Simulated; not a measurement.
# S5Tl4Sn2, a composed functional: a self-consistent calculation at fixed positions

Program: an electronic-structure code (development build), plane waves with its own PAW datasets. The cell is a crystal's, with a point defect. It was generated, and needn't be a real material.

## Input

Lengths are in Å, energies in eV and positions fractional. Keys for the starting density, mixing and convergence are left out.

```yaml
crystal:
  lattice:
    - [0.024174, 3.885754, 0.046346]
    - [11.61246, -1.870253, -0.004822]
    - [0.513089, -0.085724, -7.671551]
  atoms:
    - { symbol: S, position: [0.09099, 0.181923, 0.983048] }
    - { symbol: Tl, position: [0.51852, 0.013999, 0.751028] }
    - { symbol: Tl, position: [0.513982, 0.987291, 0.251326] }
    - { symbol: Tl, position: [0.323713, 0.673924, 0.778758] }
    - { symbol: Tl, position: [0.624968, 0.331708, 0.217861] }
    - { symbol: Sn, position: [0.067714, 0.295086, 0.710299] }
    - { symbol: Sn, position: [0.823813, 0.706507, 0.260479] }
    - { symbol: S, position: [0.060862, 0.173392, 0.456856] }
    - { symbol: S, position: [0.872932, 0.826391, 0.529114] }
    - { symbol: S, position: [0.736307, 0.430471, 0.714524] }
    - { symbol: S, position: [0.321799, 0.585557, 0.284447] }
kpoints:
  mp_grid: { grid: [5, 2, 3], shift: [0.0, 0.5, 0.5] }
magnetization:
  spin_polarized: false
scf:
  occupations: { method: fermi_dirac }
  lower_state_search: "off"
hamiltonian:
  pseudopotentials: { kind: paw }
  xc:
    exchange: { pbe: { weight: 1.0, kappa: 0.517, mu: 0.2211 } }
    correlation: pbe
total_charge: 1
basis:
  ecutwfc: 420
```

## Result

- Free energy: -62260.7938 eV per cell, -5660.0722 eV per atom (its zero depends on the PAW datasets)
- Energy extrapolated to zero smearing: -62260.7346 eV per cell
- Valence electrons: 109
- k-points at the start of the run: 15
- Spin: not polarised

Electrons near each atom are the smooth valence density's integral over a sphere (radii in Å: S 1.32, Tl 1.40, Sn 1.40). The spheres may overlap, only waves up to 11 Å⁻¹ are summed, and the values aren't ionic charges.

| Atom | Electrons |
|---|---|
| S 1 | 5.16 |
| Tl 2 | 11.08 |
| Tl 3 | 11.08 |
| Tl 4 | 11.07 |
| Tl 5 | 11.10 |
| Sn 6 | 12.35 |
| Sn 7 | 12.29 |
| S 8 | 5.12 |
| S 9 | 5.11 |
| S 10 | 5.32 |
| S 11 | 5.32 |

Long-wave Fourier components of the smooth valence density, as its integral over the cell times exp(-iG·r), in electrons:

| h k l | d, Å | Re | Im |
|---|---|---|---|
| 0 1 0 | 11.599 | 3.09 | -4.57 |
| 0 0 1 | 7.671 | -7.00 | -0.24 |
| 0 1 1 | 6.600 | 7.13 | -2.86 |
| 0 1 -1 | 6.214 | -10.1 | -3.07 |
| 0 2 0 | 5.800 | -13.9 | -3.74 |
| 0 2 1 | 4.779 | 1.66 | -3.73 |
| 0 2 -1 | 4.487 | 1.83 | -4.51 |
| 0 3 0 | 3.866 | 36.4 | -0.30 |
| 1 0 0 | 3.840 | -6.72 | 4.49 |
| 0 0 2 | 3.835 | -47.1 | -2.12 |
| 1 -1 0 | 3.823 | -8.08 | 6.79 |
| 0 1 2 | 3.715 | -3.31 | -2.40 |
| 0 1 -2 | 3.572 | 13.9 | -6.40 |
| 0 3 1 | 3.547 | 4.21 | -1.44 |

This state isn't known to be the ground state.
